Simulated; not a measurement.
# K2PdCl4, RPBE: a self-consistent calculation at fixed positions

Program: an electronic-structure code (development build), plane waves with its own PAW datasets. The cell is strained, with displaced atoms. It was generated, and needn't be a real material.

## Input

Lengths are in Å, energies in eV and positions fractional. Keys for the starting density, mixing and convergence are left out.

```yaml
crystal:
  lattice:
    - [6.989893, -0.020083, -0.014712]
    - [-0.020083, 6.993911, 0.013108]
    - [-0.008568, 0.007634, 4.036417]
  atoms:
    - { symbol: K, position: [0.002804, 0.500201, 0.506569] }
    - { symbol: K, position: [0.49885, 0.000577, 0.482247] }
    - { symbol: Pd, position: [0.992006, 0.993384, 0.991089] }
    - { symbol: Cl, position: [0.226765, 0.235918, 0.013218] }
    - { symbol: Cl, position: [0.775019, 0.226981, 0.00119] }
    - { symbol: Cl, position: [0.773468, 0.770173, 0.007471] }
    - { symbol: Cl, position: [0.240145, 0.767587, 0.016686] }
kpoints:
  mp_grid: { grid: [3, 3, 5], shift: [0.5, 0.0, 0.5] }
magnetization:
  spin_polarized: false
scf:
  occupations: { method: fermi_dirac }
  lower_state_search: "off"
hamiltonian:
  pseudopotentials: { kind: paw }
  xc: rpbe
basis:
  ecutwfc: 420
```

## Result

- Free energy: -14407.0791 eV per cell, -2058.1542 eV per atom (its zero depends on the PAW datasets)
- Energy extrapolated to zero smearing: -14407.0790 eV per cell
- Valence electrons: 64
- k-points at the start of the run: 23
- Spin: not polarised

Electrons near each atom are the smooth valence density's integral over a sphere (radii in Å: K 1.40, Pd 1.40, Cl 1.28). The spheres may overlap, only waves up to 11 Å⁻¹ are summed, and the values aren't ionic charges.

| Atom | Electrons |
|---|---|
| K 1 | 7.83 |
| K 2 | 7.83 |
| Pd 3 | 17.54 |
| Cl 4 | 6.27 |
| Cl 5 | 6.32 |
| Cl 6 | 6.36 |
| Cl 7 | 6.27 |

Long-wave Fourier components of the smooth valence density, as its integral over the cell times exp(-iG·r), in electrons:

| h k l | d, Å | Re | Im |
|---|---|---|---|
| 0 1 0 | 6.994 | 19.3 | 0.66 |
| 1 0 0 | 6.990 | 19.6 | 0.53 |
| 1 -1 0 | 4.958 | 1.49 | 1.07 |
| 1 1 0 | 4.930 | 1.46 | 1.37 |
| 0 0 1 | 4.036 | 20.6 | -0.83 |
| 1 0 -1 | 3.502 | 15.5 | -0.71 |
| 0 1 1 | 3.502 | 15.0 | 0.25 |
| 0 2 0 | 3.497 | 7.67 | 1.06 |
| 2 0 0 | 3.495 | 7.77 | 2.00 |
| 0 1 -1 | 3.490 | 14.6 | 0.81 |
| 1 0 1 | 3.489 | 14.3 | 2.21 |
| 1 -1 -1 | 3.139 | 22.6 | -0.29 |
| 1 -2 0 | 3.135 | 9.85 | -0.31 |
| 2 -1 0 | 3.134 | 10.8 | 1.31 |

This state isn't known to be the ground state.
